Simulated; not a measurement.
# Pt2Si2Ho, LDA: a self-consistent calculation at fixed positions

Program: an electronic-structure code (development build), plane waves with its own PAW datasets. The cell is a known structure type with other elements put in, at an estimated volume. It was generated, and needn't be a real material.

## Input

Lengths are in Å, energies in eV and positions fractional. Keys for the starting density, mixing and convergence are left out.

```yaml
crystal:
  lattice:
    - [0.0, 4.125567, 0.0]
    - [4.125567, 0.0, 0.0]
    - [2.062783, 2.062783, -4.93681]
  atoms:
    - { symbol: Pt, position: [0.75, 0.25, 0.5] }
    - { symbol: Pt, position: [0.25, 0.75, 0.5] }
    - { symbol: Si, position: [0.37, 0.37, 0.26] }
    - { symbol: Si, position: [0.63, 0.63, 0.74] }
    - { symbol: Ho, position: [0.0, 0.0, 0.0] }
kpoints:
  mp_grid: { grid: [5, 5, 4], shift: [0.5, 0.5, 0.5] }
magnetization:
  spin_polarized: false
scf:
  occupations: { method: fermi_dirac, width: 0.0407 }
  lower_state_search: "off"
hamiltonian:
  pseudopotentials: { kind: paw }
  xc: lda
basis:
  ecutwfc: 420
```

## Result

- Free energy: -36809.6721 eV per cell, -7361.9344 eV per atom (its zero depends on the PAW datasets)
- Energy extrapolated to zero smearing: -36809.5618 eV per cell
- Valence electrons: 65
- k-points at the start of the run: 30
- Spin: not polarised

Electrons near each atom are the smooth valence density's integral over a sphere (radii in Å: Pt 1.40, Si 1.40, Ho 1.40). The spheres may overlap, only waves up to 11 Å⁻¹ are summed, and the values aren't ionic charges.

| Atom | Electrons |
|---|---|
| Pt 1 | 17.40 |
| Pt 2 | 17.40 |
| Si 3 | 3.98 |
| Si 4 | 3.98 |
| Ho 5 | 18.98 |

Long-wave Fourier components of the smooth valence density, as its integral over the cell times exp(-iG·r), in electrons:

| h k l | d, Å | Re | Im |
|---|---|---|---|
| 0 0 1 | 4.937 | -12.4 | 0.00 |
| 0 1 0 | 3.807 | 13.1 | 0.00 |
| 0 1 1 | 3.807 | 13.1 | 0.00 |
| 1 0 0 | 3.807 | 13.1 | 0.00 |
| 1 0 1 | 3.807 | 13.1 | 0.00 |
| 1 1 1 | 2.917 | -5.91 | 0.00 |
| 1 -1 0 | 2.917 | -5.91 | 0.00 |
| 0 1 2 | 2.573 | 13.1 | 0.00 |
| 1 0 2 | 2.573 | 13.1 | 0.00 |
| 0 1 -1 | 2.573 | 13.1 | 0.00 |
| 1 0 -1 | 2.573 | 13.1 | 0.00 |
| 1 1 2 | 2.511 | 29.7 | 0.00 |
| 1 1 0 | 2.511 | 29.7 | 0.00 |
| 1 -1 1 | 2.511 | 29.7 | 0.00 |

This state isn't known to be the ground state.
